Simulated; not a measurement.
# HgSb2O6, PBE: a self-consistent calculation at fixed positions

Program: an electronic-structure code (development build), plane waves with its own PAW datasets. The cell is disordered. It was generated, and needn't be a real material.

## Input

Lengths are in Å, energies in eV and positions fractional. Keys for the starting density, mixing and convergence are left out.

```yaml
crystal:
  lattice:
    - [5.52226, 0.369723, 0.31536]
    - [-0.694882, 4.850299, -0.052926]
    - [0.782235, 0.143182, 4.779604]
  atoms:
    - { symbol: Hg, position: [0.036376, 0.280366, 0.451424] }
    - { symbol: Sb, position: [0.503248, 0.986347, 0.41896] }
    - { symbol: Sb, position: [0.329626, 0.633656, 0.961273] }
    - { symbol: O, position: [0.915354, 0.840141, 0.133886] }
    - { symbol: O, position: [0.124117, 0.157286, 0.917813] }
    - { symbol: O, position: [0.59537, 0.494329, 0.490947] }
    - { symbol: O, position: [0.040536, 0.817194, 0.672886] }
    - { symbol: O, position: [0.827195, 0.439375, 0.080545] }
    - { symbol: O, position: [0.690699, 0.018761, 0.855569] }
kpoints:
  mp_grid: { grid: [4, 4, 4], shift: [0.5, 0.0, 0.0] }
magnetization:
  spin_polarized: false
scf:
  occupations: { method: fermi_dirac }
  lower_state_search: "off"
hamiltonian:
  pseudopotentials: { kind: paw }
  xc: pbe
basis:
  ecutwfc: 420
```

## Result

- Free energy: -30166.4033 eV per cell, -3351.8226 eV per atom (its zero depends on the PAW datasets)
- Energy extrapolated to zero smearing: -30166.2821 eV per cell
- Valence electrons: 86
- k-points at the start of the run: 32
- Spin: not polarised

Electrons near each atom are the smooth valence density's integral over a sphere (radii in Å: Hg 1.40, Sb 1.40, O 0.95). The spheres may overlap, only waves up to 11 Å⁻¹ are summed, and the values aren't ionic charges.

| Atom | Electrons |
|---|---|
| Hg 1 | 18.37 |
| Sb 2 | 12.69 |
| Sb 3 | 12.69 |
| O 4 | 5.27 |
| O 5 | 5.33 |
| O 6 | 5.38 |
| O 7 | 5.30 |
| O 8 | 5.24 |
| O 9 | 5.33 |

Long-wave Fourier components of the smooth valence density, as its integral over the cell times exp(-iG·r), in electrons:

| h k l | d, Å | Re | Im |
|---|---|---|---|
| 1 0 0 | 5.393 | 8.37 | -3.67 |
| 0 1 0 | 4.886 | 3.69 | -4.26 |
| 0 0 1 | 4.727 | -6.13 | -2.96 |
| 1 0 1 | 4.018 | 3.68 | -2.78 |
| 1 -1 0 | 3.768 | -5.13 | 17.4 |
| 1 1 0 | 3.490 | -1.43 | -9.98 |
| 0 1 1 | 3.419 | -9.92 | 16.2 |
| 0 1 -1 | 3.376 | -0.53 | 12.7 |
| 1 0 -1 | 3.222 | -4.61 | -2.31 |
| 1 -1 1 | 3.177 | 2.22 | 2.43 |
| 1 1 1 | 3.035 | 6.61 | 21.0 |
| 1 -1 -1 | 2.760 | 2.62 | -3.34 |
| 2 0 0 | 2.697 | 15.5 | -4.36 |
| 1 1 -1 | 2.625 | 18.9 | 2.81 |

This state isn't known to be the ground state.
